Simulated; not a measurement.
# ReO6ScSr2, PBEsol: a self-consistent calculation at fixed positions

Program: an electronic-structure code (development build), plane waves with its own PAW datasets. The cell is a known structure type with other elements put in, then strained and with its atoms displaced. It was generated, and needn't be a real material.

## Input

Lengths are in Å, energies in eV and positions fractional. Keys for the starting density, mixing and convergence are left out.

```yaml
crystal:
  lattice:
    - [-0.012104, 3.970804, 4.06749]
    - [4.037074, -0.031573, 4.086959]
    - [4.036564, 3.989763, -0.031063]
  atoms:
    - { symbol: Re, position: [0.995065, 0.00755, 0.996383] }
    - { symbol: O, position: [0.74044, 0.252796, 0.256124] }
    - { symbol: O, position: [0.235049, 0.770562, 0.242043] }
    - { symbol: O, position: [0.261027, 0.742398, 0.743627] }
    - { symbol: O, position: [0.779454, 0.247892, 0.750702] }
    - { symbol: O, position: [0.272264, 0.244119, 0.740636] }
    - { symbol: O, position: [0.73374, 0.755993, 0.265214] }
    - { symbol: Sc, position: [0.489644, 0.508419, 0.509756] }
    - { symbol: Sr, position: [0.247508, 0.229124, 0.267013] }
    - { symbol: Sr, position: [0.733619, 0.751404, 0.760765] }
kpoints:
  mp_grid: { grid: [4, 4, 4], shift: [0.5, 0.5, 0.0] }
magnetization:
  spin_polarized: false
scf:
  occupations: { method: fermi_dirac, width: 0.0321 }
  lower_state_search: "off"
hamiltonian:
  pseudopotentials: { kind: paw }
  xc: pbesol
basis:
  ecutwfc: 420
```

## Result

- Free energy: -23209.3057 eV per cell, -2320.9306 eV per atom (its zero depends on the PAW datasets)
- Energy extrapolated to zero smearing: -23209.2926 eV per cell
- Valence electrons: 82
- k-points at the start of the run: 32
- Spin: not polarised

Electrons near each atom are the smooth valence density's integral over a sphere (radii in Å: Re 1.40, O 0.95, Sc 1.40, Sr 1.40). The spheres may overlap, only waves up to 11 Å⁻¹ are summed, and the values aren't ionic charges.

| Atom | Electrons |
|---|---|
| Re 1 | 14.17 |
| O 2 | 5.66 |
| O 3 | 5.70 |
| O 4 | 5.71 |
| O 5 | 5.75 |
| O 6 | 5.67 |
| O 7 | 5.66 |
| Sc 8 | 10.66 |
| Sr 9 | 8.00 |
| Sr 10 | 8.00 |

Long-wave Fourier components of the smooth valence density, as the integral over the cell of the density times exp(-iG·r), in electrons:

| h k l | d, Å | Re | Im |
|---|---|---|---|
| 0 1 0 | 4.689 | 4.60 | -0.05 |
| 0 0 1 | 4.688 | 1.57 | 0.77 |
| 1 0 0 | 4.659 | 1.69 | -0.30 |
| 1 1 1 | 4.640 | 3.58 | 0.36 |
| 1 1 0 | 4.093 | 16.1 | -2.36 |
| 0 1 1 | 4.043 | 16.0 | -1.55 |
| 1 0 1 | 3.996 | 16.4 | 0.73 |
| 1 0 -1 | 2.880 | 13.8 | 1.60 |
| 0 1 -1 | 2.877 | 13.8 | 1.48 |
| 1 2 1 | 2.872 | 13.6 | -1.22 |
| 1 -1 0 | 2.846 | 13.7 | 1.22 |
| 2 1 1 | 2.841 | 13.9 | 2.80 |
| 1 1 2 | 2.837 | 13.6 | -1.01 |
| 1 1 -1 | 2.470 | 1.84 | -0.55 |

This state isn't known to be the ground state.
